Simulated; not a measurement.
# PAsNa6, a composed functional: a self-consistent calculation at fixed positions

Program: an electronic-structure code (development build), plane waves with its own PAW datasets. The cell is a crystal's, with a point defect. It was generated, and needn't be a real material.

## Input

Lengths are in Å, energies in eV and positions fractional. Keys for the starting density, mixing and convergence are left out.

```yaml
crystal:
  lattice:
    - [5.162149, -0.016916, 0.012152]
    - [-2.595724, 4.340738, -0.068102]
    - [0.021466, -0.126517, 8.807926]
  atoms:
    - { symbol: P, position: [0.298544, 0.665265, 0.246871] }
    - { symbol: As, position: [0.66007, 0.322178, 0.737244] }
    - { symbol: Na, position: [0.021573, 0.015821, 0.256424] }
    - { symbol: Na, position: [0.015381, 0.017479, 0.741913] }
    - { symbol: Na, position: [0.342379, 0.719014, 0.604149] }
    - { symbol: Na, position: [0.664734, 0.339074, 0.087354] }
    - { symbol: Na, position: [0.332049, 0.673286, 0.926368] }
    - { symbol: Na, position: [0.674378, 0.32328, 0.409792] }
kpoints:
  mp_grid: { grid: [4, 4, 2], shift: [0.0, 0.0, 0.5] }
magnetization:
  spin_polarized: false
scf:
  occupations: { method: fermi_dirac }
  lower_state_search: "off"
hamiltonian:
  pseudopotentials: { kind: paw }
  xc: { exchange: r2scan, correlation: pbesol }
basis:
  ecutwfc: 500
```

## Result

- Free energy: -14578.8415 eV per cell, -1822.3552 eV per atom (its zero depends on the PAW datasets)
- Energy extrapolated to zero smearing: -14578.8415 eV per cell
- Valence electrons: 74
- k-points at the start of the run: 16
- Spin: not polarised

Electrons near each atom are the smooth valence density's integral over a sphere (radii in Å: P 1.39, As 1.40, Na 1.40). The spheres may overlap, only waves up to 11 Å⁻¹ are summed, and the values aren't ionic charges.

| Atom | Electrons |
|---|---|
| P 1 | 4.33 |
| As 2 | 14.05 |
| Na 3 | 8.30 |
| Na 4 | 8.31 |
| Na 5 | 8.28 |
| Na 6 | 8.24 |
| Na 7 | 8.26 |
| Na 8 | 8.26 |

Long-wave Fourier components of the smooth valence density, as its integral over the cell times exp(-iG·r), in electrons:

| h k l | d, Å | Re | Im |
|---|---|---|---|
| 0 0 1 | 8.805 | -0.90 | 9.66 |
| 1 -1 0 | 4.447 | -11.4 | -9.48 |
| 1 0 0 | 4.422 | -8.01 | 5.87 |
| 0 0 2 | 4.403 | -17.8 | -3.46 |
| 0 1 0 | 4.331 | -4.57 | -8.92 |
| 1 -1 1 | 4.000 | 0.89 | -3.36 |
| 1 0 -1 | 3.968 | -0.63 | 4.02 |
| 1 -1 -1 | 3.940 | 1.58 | 6.79 |
| 1 0 1 | 3.935 | -0.46 | -7.50 |
| 0 1 -1 | 3.931 | -2.11 | 3.61 |
| 0 1 1 | 3.843 | -3.48 | -0.96 |
| 1 -1 2 | 3.158 | -15.1 | 8.69 |
| 1 0 -2 | 3.136 | -13.5 | -6.99 |
| 0 1 -2 | 3.133 | -13.7 | 9.22 |

This state isn't known to be the ground state.
